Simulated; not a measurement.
# Zn2GaVSe4, r2SCAN with spin-orbit coupling: a self-consistent calculation at fixed positions

Program: an electronic-structure code (development build), plane waves with its own PAW datasets. The cell is a known structure type with other elements put in, at an estimated volume. It was generated, and needn't be a real material.

## Input

Lengths are in Å, energies in eV and positions fractional. Keys for the starting density, mixing and convergence are left out.

```yaml
crystal:
  lattice:
    - [0.0, 5.566426, 0.0]
    - [5.566426, 0.0, 0.0]
    - [2.783213, 2.783213, -5.494855]
  atoms:
    - { symbol: Zn, position: [0.75, 0.25, 0.5] }
    - { symbol: Zn, position: [0.25, 0.75, 0.5] }
    - { symbol: Ga, position: [0.0, 0.0, 0.0] }
    - { symbol: V, position: [0.5, 0.5, 0.0], spin: 2, spin_axis: [0.0, 1.0, 0.0] }
    - { symbol: Se, position: [0.62745, 0.62745, 0.25288] }
    - { symbol: Se, position: [0.37255, 0.88033, 0.74712] }
    - { symbol: Se, position: [0.11967, 0.11967, 0.25288] }
    - { symbol: Se, position: [0.88033, 0.37255, 0.74712] }
kpoints:
  mp_grid: { grid: [4, 4, 4], shift: [0.0, 0.0, 0.5] }
magnetization:
  noncollinear: true
  spin_orbit: true
scf:
  occupations: { method: gaussian, width: 0.023 }
hamiltonian:
  pseudopotentials: { kind: paw_fr }
  xc: r2scan
basis:
  ecutwfc: 500
```

## Result

- Free energy: -35254.4650 eV per cell, -4406.8081 eV per atom (its zero depends on the PAW datasets)
- Energy extrapolated to zero smearing: -35254.4646 eV per cell
- Valence electrons: 114
- k-points at the start of the run: 26
- Spin: spinor wavefunctions
- Total spin moment of the cell: about (0.0, 3.9, 0.0) μB

Electrons near each atom are the smooth valence density's integral over a sphere (radii in Å: Zn 1.40, Ga 1.40, V 1.40, Se 1.40). The spheres may overlap, only waves up to 11 Å⁻¹ are summed, and the values aren't ionic charges. The spin moments are the program's own, under a smooth weight round each atom that overlaps its neighbours', so an atom can show some of a neighbour's spin and they needn't add up to the total.

| Atom | Electrons | Spin moment (x, y, z), μB |
|---|---|---|
| Zn 1 | 11.46 | 0.00, 0.05, 0.00 |
| Zn 2 | 11.46 | 0.00, 0.05, 0.00 |
| Ga 3 | 12.22 | 0.00, 0.10, 0.00 |
| V 4 | 12.23 | 0.00, 2.50, 0.00 |
| Se 5 | 15.29 | 0.00, 0.05, 0.00 |
| Se 6 | 15.29 | 0.00, 0.05, 0.00 |
| Se 7 | 15.29 | 0.00, 0.05, 0.00 |
| Se 8 | 15.29 | 0.00, 0.05, 0.00 |

Long-wave Fourier components of the smooth valence density, as its integral over the cell times exp(-iG·r), in electrons:

| h k l | d, Å | Re | Im |
|---|---|---|---|
| 0 0 1 | 5.495 | 0.41 | 0.00 |
| 0 1 0 | 4.966 | 1.15 | 0.00 |
| 0 1 1 | 4.966 | 1.15 | 0.00 |
| 1 0 0 | 4.966 | 1.15 | 0.00 |
| 1 0 1 | 4.966 | 1.15 | 0.00 |
| 1 1 1 | 3.936 | 1.09 | 0.00 |
| 1 -1 0 | 3.936 | 1.09 | 0.00 |
| 1 1 0 | 3.200 | 35.5 | -45.5 |
| 1 1 2 | 3.200 | 35.5 | 45.5 |
| 1 -1 1 | 3.200 | 35.5 | -45.5 |
| 1 -1 -1 | 3.200 | 35.5 | 45.5 |
| 0 1 2 | 3.060 | -0.23 | 0.00 |
| 0 1 -1 | 3.060 | -0.23 | 0.00 |
| 1 0 2 | 3.060 | -0.23 | 0.00 |

This state isn't known to be the ground state.
